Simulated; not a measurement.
# Se2TbRb, a composed functional: a self-consistent calculation at fixed positions

Program: an electronic-structure code (development build), plane waves with its own PAW datasets. The cell matches entry 4318775 of the Crystallography Open Database, at 1.031 times its volume per atom.

## Input

Lengths are in Å, energies in eV and positions fractional. Keys for the starting density, mixing and convergence are left out.

```yaml
crystal:
  lattice:
    - [2.131175, 3.691296, 0.0]
    - [-2.131175, 3.691296, 0.0]
    - [0.0, -2.460864, 7.956615]
  atoms:
    - { symbol: Se, position: [0.23272, 0.23272, 0.69816], spin: 0.0 }
    - { symbol: Se, position: [0.76728, 0.76728, 0.30184], spin: 0.0 }
    - { symbol: Tb, position: [0.5, 0.5, 0.5], spin: 6.0 }
    - { symbol: Rb, position: [0.0, 0.0, 0.0], spin: 0.0 }
kpoints:
  mp_grid: { grid: [5, 5, 3], shift: [0, 0, 0] }
magnetization:
  spin_polarized: true
scf:
  occupations: { method: fermi_dirac }
hamiltonian:
  pseudopotentials: { kind: paw }
  xc:
    exchange: pbe
    correlation: pbe
    exx: { coeff: 0.45, omega: 0.156 }
basis:
  ecutwfc: 420
```

## Result

- Free energy: -24170.8774 eV per cell, -6042.7193 eV per atom (its zero depends on the PAW datasets)
- Energy extrapolated to zero smearing: -24170.8774 eV per cell
- Valence electrons: 60
- k-points at the start of the run: 24
- Spin: collinear
- Total spin moment of the cell: about 6.0 μB

Electrons near each atom are the smooth valence density's integral over a sphere (radii in Å: Se 1.40, Tb 1.40, Rb 1.40). The spheres may overlap, only waves up to 11 Å⁻¹ are summed, and the values aren't ionic charges. The spin moments are the program's own, from other spheres that don't overlap.

| Atom | Electrons | Spin moment, μB |
|---|---|---|
| Se 1 | 15.16 | -0.03 |
| Se 2 | 15.16 | -0.03 |
| Tb 3 | 16.47 | 6.03 |
| Rb 4 | 7.45 | 0.00 |

Long-wave Fourier components of the smooth valence density, as its integral over the cell times exp(-iG·r), in electrons:

| h k l | d, Å | Re | Im |
|---|---|---|---|
| 0 0 1 | 7.957 | -19.1 | 0.00 |
| 0 0 2 | 3.978 | -1.23 | 0.00 |
| 0 1 0 | 3.648 | -5.11 | 0.00 |
| 1 0 0 | 3.648 | -5.11 | 0.00 |
| 1 1 -1 | 3.648 | -5.11 | 0.00 |
| 0 1 -1 | 3.526 | -5.85 | 0.00 |
| 1 1 0 | 3.526 | -5.85 | 0.00 |
| 1 0 -1 | 3.526 | -5.85 | 0.00 |
| 0 1 1 | 3.139 | 36.7 | 0.00 |
| 1 0 1 | 3.139 | 36.7 | 0.00 |
| 1 1 -2 | 3.139 | 36.7 | 0.00 |
| 0 1 -2 | 2.920 | 3.93 | 0.00 |
| 1 1 1 | 2.920 | 3.93 | 0.00 |
| 1 0 -2 | 2.920 | 3.93 | 0.00 |

This state isn't known to be the ground state. An open f shell has many self-consistent states, and a run often ends in a higher one.
